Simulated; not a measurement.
# Ni2F12Pt2, PBE: a self-consistent calculation at fixed positions

Program: an electronic-structure code (development build), plane waves with its own PAW datasets. The cell matches entry 1536617 of the Crystallography Open Database, at 1.028 times its volume per atom.

## Input

Lengths are in Å, energies in eV and positions fractional. Keys for the starting density, mixing and convergence are left out.

```yaml
crystal:
  lattice:
    - [0.0, 2.8729403, 9.2052304]
    - [-2.48803651, -1.43647015, 9.2052304]
    - [2.48803651, -1.43647015, 9.2052304]
  atoms:
    - { symbol: Ni, position: [0.25, 0.25, 0.25] }
    - { symbol: Ni, position: [0.75, 0.75, 0.75] }
    - { symbol: F, position: [0.4935, 0.1335, 0.7485] }
    - { symbol: F, position: [0.9935, 0.6335, 0.2485] }
    - { symbol: F, position: [0.2485, 0.9935, 0.6335] }
    - { symbol: F, position: [0.7485, 0.4935, 0.1335] }
    - { symbol: F, position: [0.1335, 0.7485, 0.4935] }
    - { symbol: F, position: [0.6335, 0.2485, 0.9935] }
    - { symbol: F, position: [0.0065, 0.3665, 0.7515] }
    - { symbol: F, position: [0.5065, 0.8665, 0.2515] }
    - { symbol: F, position: [0.2515, 0.5065, 0.8665] }
    - { symbol: F, position: [0.7515, 0.0065, 0.3665] }
    - { symbol: F, position: [0.3665, 0.7515, 0.0065] }
    - { symbol: F, position: [0.8665, 0.2515, 0.5065] }
    - { symbol: Pt, position: [0.0, 0.0, 0.0] }
    - { symbol: Pt, position: [0.5, 0.5, 0.5] }
kpoints:
  mp_grid: { grid: [4, 4, 4], shift: [0.0, 0.0, 0.0] }
magnetization:
  spin_polarized: true
scf:
  occupations: { method: methfessel_paxton, width: 0.0622 }
hamiltonian:
  pseudopotentials: { kind: paw }
  xc: pbe
basis:
  ecutwfc: 420
```

## Result

- Free energy: -46416.0752 eV per cell, -2901.0047 eV per atom (its zero depends on the PAW datasets)
- Energy extrapolated to zero smearing: -46416.0752 eV per cell
- Valence electrons: 156
- k-points at the start of the run: 14
- Spin: collinear
- Total spin moment of the cell: about 4.0 μB

Electrons near each atom are the smooth valence density's integral over a sphere (radii in Å: Ni 1.38, F 0.96, Pt 1.40). The spheres may overlap, only waves up to 11 Å⁻¹ are summed, and the values aren't ionic charges. The spin moments are the program's own, from other spheres that don't overlap.

| Atom | Electrons | Spin moment, μB |
|---|---|---|
| Ni 1 | 17.73 | 1.60 |
| Ni 2 | 17.73 | 1.60 |
| F 3 | 6.75 | 0.04 |
| F 4 | 6.75 | 0.04 |
| F 5 | 6.75 | 0.04 |
| F 6 | 6.75 | 0.04 |
| F 7 | 6.75 | 0.04 |
| F 8 | 6.75 | 0.04 |
| F 9 | 6.75 | 0.04 |
| F 10 | 6.75 | 0.04 |
| F 11 | 6.75 | 0.04 |
| F 12 | 6.75 | 0.04 |
| F 13 | 6.75 | 0.04 |
| F 14 | 6.75 | 0.04 |
| Pt 15 | 17.77 | 0.05 |
| Pt 16 | 17.77 | 0.05 |

Long-wave Fourier components of the smooth valence density, as its integral over the cell times exp(-iG·r), in electrons:

| h k l | d, Å | Re | Im |
|---|---|---|---|
| 2 2 2 | 4.603 | -2.65 | 0.00 |
| 0 1 1 | 4.114 | -1.52 | 0.00 |
| 1 0 1 | 4.114 | -1.52 | 0.00 |
| 1 1 0 | 4.114 | -1.52 | 0.00 |
| 1 1 2 | 3.656 | 62.6 | 0.00 |
| 2 1 1 | 3.656 | 62.6 | 0.00 |
| 1 2 1 | 3.656 | 62.6 | 0.00 |
| 2 3 3 | 2.694 | 36.5 | 0.00 |
| 3 2 3 | 2.694 | 36.5 | 0.00 |
| 3 3 2 | 2.694 | 36.5 | 0.00 |
| 0 1 -1 | 2.488 | 14.5 | 0.00 |
| 1 0 -1 | 2.488 | 14.5 | 0.00 |
| 1 -1 0 | 2.488 | 14.5 | 0.00 |
| 3 4 3 | 2.325 | -8.80 | 0.00 |

This state isn't known to be the ground state.
